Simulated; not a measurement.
# N4H8MnCl2, a composed functional: a self-consistent calculation at fixed positions

Program: an electronic-structure code (development build), plane waves with its own PAW datasets. The cell is strained, with displaced atoms. It was generated, and needn't be a real material.

## Input

Lengths are in Å, energies in eV and positions fractional. Keys for the starting density, mixing and convergence are left out.

```yaml
crystal:
  lattice:
    - [4.340009, 3.910443, 0.059813]
    - [4.371573, -3.946224, 0.039774]
    - [1.054593, -0.01486, -4.045405]
  atoms:
    - { symbol: "N", position: [0.246241, 0.83697, 0.626251] }
    - { symbol: "N", position: [0.145304, 0.762563, 0.407868] }
    - { symbol: "N", position: [0.75103, 0.135509, 0.383517] }
    - { symbol: "N", position: [0.854066, 0.250101, 0.636621] }
    - { symbol: H, position: [0.337361, 0.984543, 0.465033] }
    - { symbol: H, position: [0.02045, 0.667707, 0.522673] }
    - { symbol: H, position: [0.662294, 0.011419, 0.540785] }
    - { symbol: H, position: [0.995886, 0.326457, 0.482449] }
    - { symbol: Mn, position: [0.001903, 0.002678, 0.988787] }
    - { symbol: Cl, position: [0.269935, 0.309151, 0.004504] }
    - { symbol: Cl, position: [0.724267, 0.713282, 0.011408] }
    - { symbol: H, position: [0.378011, 0.729273, 0.691348] }
    - { symbol: H, position: [0.281005, 0.620703, 0.288634] }
    - { symbol: H, position: [0.638022, 0.282819, 0.289236] }
    - { symbol: H, position: [0.721669, 0.362131, 0.681495] }
kpoints:
  mp_grid: { grid: [3, 3, 5], shift: [0.0, 0.5, 0.0] }
magnetization:
  spin_polarized: false
scf:
  occupations: { method: fermi_dirac, width: 0.0327 }
  lower_state_search: "off"
hamiltonian:
  pseudopotentials: { kind: paw }
  xc: { exchange: r2scan, correlation: pbe }
basis:
  ecutwfc: 500
```

## Result

- Free energy: -7741.4654 eV per cell, -516.0977 eV per atom (its zero depends on the PAW datasets)
- Energy extrapolated to zero smearing: -7741.4417 eV per cell
- Valence electrons: 57
- k-points at the start of the run: 23
- Spin: not polarised

Electrons near each atom are the smooth valence density's integral over a sphere (radii in Å: N 1.02, H 0.66, Mn 1.40, Cl 1.28). The spheres may overlap, only waves up to 11 Å⁻¹ are summed, and the values aren't ionic charges.

| Atom | Electrons |
|---|---|
| N 1 | 5.70 |
| N 2 | 5.65 |
| N 3 | 5.28 |
| N 4 | 5.38 |
| H 5 | 0.81 |
| H 6 | 1.08 |
| H 7 | 0.98 |
| H 8 | 0.92 |
| Mn 9 | 14.36 |
| Cl 10 | 6.25 |
| Cl 11 | 6.27 |
| H 12 | 1.03 |
| H 13 | 0.70 |
| H 14 | 0.84 |
| H 15 | 1.04 |

Long-wave Fourier components of the smooth valence density, as its integral over the cell times exp(-iG·r), in electrons:

| h k l | d, Å | Re | Im |
|---|---|---|---|
| 0 1 0 | 5.774 | 15.0 | 0.43 |
| 1 0 0 | 5.736 | 16.7 | -0.20 |
| 1 1 0 | 4.227 | 17.5 | 0.49 |
| 0 0 1 | 4.057 | 6.55 | 1.33 |
| 1 -1 0 | 3.928 | 5.61 | 1.26 |
| 0 1 1 | 3.619 | 5.59 | -0.21 |
| 1 0 1 | 3.594 | 7.35 | 1.57 |
| 1 1 1 | 3.360 | 2.01 | 1.42 |
| 1 0 -1 | 3.088 | 5.16 | -1.05 |
| 0 1 -1 | 3.084 | 4.48 | -1.33 |
| 0 2 0 | 2.887 | -4.37 | 0.68 |
| 2 0 0 | 2.868 | -4.93 | -0.61 |
| 1 -1 -1 | 2.830 | 25.2 | 1.37 |
| 1 -1 1 | 2.815 | 24.9 | 0.15 |

This state isn't known to be the ground state.
